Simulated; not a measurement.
# Nb2C2Se2, ωPBEh: a self-consistent calculation at fixed positions

Program: an electronic-structure code (development build), plane waves with its own PAW datasets. The cell is a known structure type with other elements put in, at an estimated volume. It was generated, and needn't be a real material.

## Input

Lengths are in Å, energies in eV and positions fractional. Keys for the starting density, mixing and convergence are left out.

```yaml
crystal:
  lattice:
    - [0.0, 0.0, 4.559912]
    - [3.274511, 0.0, 0.0]
    - [1.637255, 5.831126, -2.279956]
  atoms:
    - { symbol: Nb, position: [0.6188, 0.8812, 0.2376] }
    - { symbol: Nb, position: [0.3812, 0.1188, 0.7624] }
    - { symbol: C, position: [0.221, 0.5, 0.0] }
    - { symbol: C, position: [0.779, 0.5, 0.0] }
    - { symbol: Se, position: [0.211, 0.789, 0.422] }
    - { symbol: Se, position: [0.789, 0.211, 0.578] }
kpoints:
  mp_grid: { grid: [3, 4, 2], shift: [0, 0, 0] }
magnetization:
  spin_polarized: false
scf:
  occupations: { method: fermi_dirac }
hamiltonian:
  pseudopotentials: { kind: paw }
  xc: wpbeh
basis:
  ecutwfc: 420
```

## Result

The hybrid ran on the mesh above. Its free energy and density were then corrected to a 4×6×3 mesh, by adding the change that a PBE run showed between the two meshes.

- Free energy: -20545.8883 eV per cell, -3424.3147 eV per atom (its zero depends on the PAW datasets)
- Valence electrons: 66
- k-points at the start of the run: 14
- Spin: not polarised

Electrons near each atom are the smooth valence density's integral over a sphere (radii in Å: Nb 1.40, C 1.06, Se 1.40). The spheres may overlap, only waves up to 11 Å⁻¹ are summed, and the values aren't ionic charges.

| Atom | Electrons |
|---|---|
| Nb 1 | 11.47 |
| Nb 2 | 11.47 |
| C 3 | 3.39 |
| C 4 | 3.39 |
| Se 5 | 15.42 |
| Se 6 | 15.42 |

Long-wave Fourier components of the smooth valence density, as its integral over the cell times exp(-iG·r), in electrons:

| h k l | d, Å | Re | Im |
|---|---|---|---|
| 0 0 1 | 5.831 | -16.4 | 0.00 |
| 1 0 0 | 4.247 | -5.97 | 0.00 |
| 1 0 -1 | 4.247 | -5.97 | 0.00 |
| 0 1 0 | 3.153 | 11.0 | 0.00 |
| 0 1 1 | 3.153 | 11.0 | 0.00 |
| 1 0 1 | 2.958 | -5.43 | 0.00 |
| 1 0 -2 | 2.958 | -5.42 | 0.00 |
| 0 0 2 | 2.916 | 3.52 | 0.00 |
| 1 1 0 | 2.660 | 7.75 | 0.00 |
| 1 -1 -1 | 2.660 | 7.75 | 0.00 |
| 0 1 2 | 2.504 | -22.9 | 0.00 |
| 0 1 -1 | 2.504 | -22.9 | 0.00 |
| 1 1 1 | 2.420 | -17.7 | 0.00 |
| 1 1 -1 | 2.420 | -17.7 | 0.00 |

This state isn't known to be the ground state.
